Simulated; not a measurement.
# NiF, HSE06: a self-consistent calculation at fixed positions

Program: an electronic-structure code (development build), plane waves with its own PAW datasets. The cell is a known structure type with other elements put in, at an estimated volume. It was generated, and needn't be a real material.

## Input

Lengths are in Å, energies in eV and positions fractional. Keys for the starting density, mixing and convergence are left out.

```yaml
crystal:
  lattice:
    - [0.0, 2.061252, 2.061252]
    - [2.061252, 0.0, 2.061252]
    - [2.061252, 2.061252, 0.0]
  atoms:
    - { symbol: Ni, position: [0.0, 0.0, 0.0], spin: 2.0 }
    - { symbol: F, position: [0.25, 0.25, 0.25] }
kpoints:
  mp_grid: { grid: [7, 7, 7], shift: [0, 0, 0] }
magnetization:
  spin_polarized: true
scf:
  occupations: { method: fermi_dirac, width: 0.0168 }
hamiltonian:
  pseudopotentials: { kind: paw }
  xc: hse06
basis:
  ecutwfc: 420
```

## Result

- Free energy: -6642.8154 eV per cell, -3321.4077 eV per atom (its zero depends on the PAW datasets)
- Energy extrapolated to zero smearing: -6642.8152 eV per cell
- Valence electrons: 25
- k-points at the start of the run: 20
- Spin: collinear
- Total spin moment of the cell: about 1.1 μB

Electrons near each atom are the smooth valence density's integral over a sphere (radii in Å: Ni 1.38, F 0.96). The spheres may overlap, only waves up to 11 Å⁻¹ are summed, and the values aren't ionic charges. The spin moments are the program's own, from other spheres that don't overlap.

| Atom | Electrons | Spin moment, μB |
|---|---|---|
| Ni 1 | 19.34 | 1.02 |
| F 2 | 7.05 | 0.05 |

Long-wave Fourier components of the smooth valence density, as its integral over the cell times exp(-iG·r), in electrons:

| h k l | d, Å | Re | Im |
|---|---|---|---|
| 0 0 1 | 2.380 | 12.1 | -4.66 |
| 0 1 0 | 2.380 | 12.0 | -4.67 |
| 1 0 0 | 2.380 | 12.2 | -4.64 |
| 1 1 1 | 2.380 | 12.1 | 4.66 |
| 0 1 1 | 2.061 | 6.78 | -0.04 |
| 1 0 1 | 2.061 | 6.78 | 0.04 |
| 1 1 0 | 2.061 | 6.69 | 0.02 |
| 0 1 -1 | 1.458 | 10.1 | 0.01 |
| 1 0 -1 | 1.458 | 10.3 | -0.02 |
| 1 1 2 | 1.458 | 10.2 | 0.00 |
| 1 -1 0 | 1.458 | 10.3 | -0.02 |
| 1 2 1 | 1.458 | 10.1 | 0.01 |
| 2 1 1 | 1.458 | 10.3 | -0.02 |
| 0 1 2 | 1.243 | 6.11 | 1.85 |

This state isn't known to be the ground state.
